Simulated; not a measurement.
# O8W2CuP2, r2SCAN: a self-consistent calculation at fixed positions

Program: an electronic-structure code (development build), plane waves with its own PAW datasets. The cell is a known structure type with other elements put in, at an estimated volume. It was generated, and needn't be a real material.

## Input

Lengths are in Å, energies in eV and positions fractional. Keys for the starting density, mixing and convergence are left out.

```yaml
crystal:
  lattice:
    - [5.075714, 0.0, 0.0]
    - [2.281184, 5.133278, 0.0]
    - [0.420791, 1.987171, 5.664098]
  atoms:
    - { symbol: O, position: [0.2779, 0.2686, 0.089] }
    - { symbol: O, position: [0.7221, 0.7314, 0.911] }
    - { symbol: W, position: [0.2732, 0.9619, 0.3385] }
    - { symbol: W, position: [0.7268, 0.0381, 0.6615] }
    - { symbol: Cu, position: [0.5, 0.5, 0.0] }
    - { symbol: O, position: [0.8479, 0.2218, 0.3494] }
    - { symbol: O, position: [0.1521, 0.7782, 0.6506] }
    - { symbol: P, position: [0.943, 0.573, 0.236] }
    - { symbol: P, position: [0.057, 0.427, 0.764] }
    - { symbol: O, position: [0.2377, 0.7505, 0.181] }
    - { symbol: O, position: [0.7623, 0.2495, 0.819] }
    - { symbol: O, position: [0.664, 0.7878, 0.4381] }
    - { symbol: O, position: [0.336, 0.2122, 0.5619] }
kpoints:
  mp_grid: { grid: [4, 4, 3], shift: [0.0, 0.5, 0.5] }
magnetization:
  spin_polarized: false
scf:
  occupations: { method: fermi_dirac }
  lower_state_search: "off"
hamiltonian:
  pseudopotentials: { kind: paw }
  xc: r2scan
basis:
  ecutwfc: 500
```

## Result

- Free energy: -33485.7014 eV per cell, -2575.8232 eV per atom (its zero depends on the PAW datasets)
- Energy extrapolated to zero smearing: -33485.6101 eV per cell
- Valence electrons: 105
- k-points at the start of the run: 24
- Spin: not polarised

Electrons near each atom are the smooth valence density's integral over a sphere (radii in Å: O 0.95, W 1.40, Cu 1.40, P 1.39). The spheres may overlap, only waves up to 11 Å⁻¹ are summed, and the values aren't ionic charges.

| Atom | Electrons |
|---|---|
| O 1 | 5.79 |
| O 2 | 5.79 |
| W 3 | 13.43 |
| W 4 | 13.43 |
| Cu 5 | 18.82 |
| O 6 | 5.76 |
| O 7 | 5.76 |
| P 8 | 4.38 |
| P 9 | 4.38 |
| O 10 | 5.79 |
| O 11 | 5.79 |
| O 12 | 5.77 |
| O 13 | 5.77 |

Long-wave Fourier components of the smooth valence density, as its integral over the cell times exp(-iG·r), in electrons:

| h k l | d, Å | Re | Im |
|---|---|---|---|
| 0 0 1 | 5.664 | 3.44 | 0.00 |
| 0 1 0 | 4.844 | 0.89 | 0.00 |
| 1 0 0 | 4.625 | -14.4 | 0.00 |
| 0 1 1 | 4.487 | -25.6 | 0.00 |
| 1 1 0 | 4.342 | 12.6 | 0.00 |
| 1 1 1 | 3.899 | -2.86 | 0.00 |
| 1 0 -1 | 3.721 | 3.55 | 0.00 |
| 1 0 1 | 3.459 | -30.3 | 0.00 |
| 0 1 -1 | 3.196 | -31.0 | 0.00 |
| 1 1 -1 | 3.121 | 27.9 | 0.00 |
| 0 1 2 | 2.898 | -18.9 | 0.00 |
| 0 0 2 | 2.832 | 7.08 | 0.00 |
| 1 -1 0 | 2.821 | 7.17 | 0.00 |
| 1 -1 -1 | 2.806 | 24.4 | 0.00 |

This state isn't known to be the ground state.
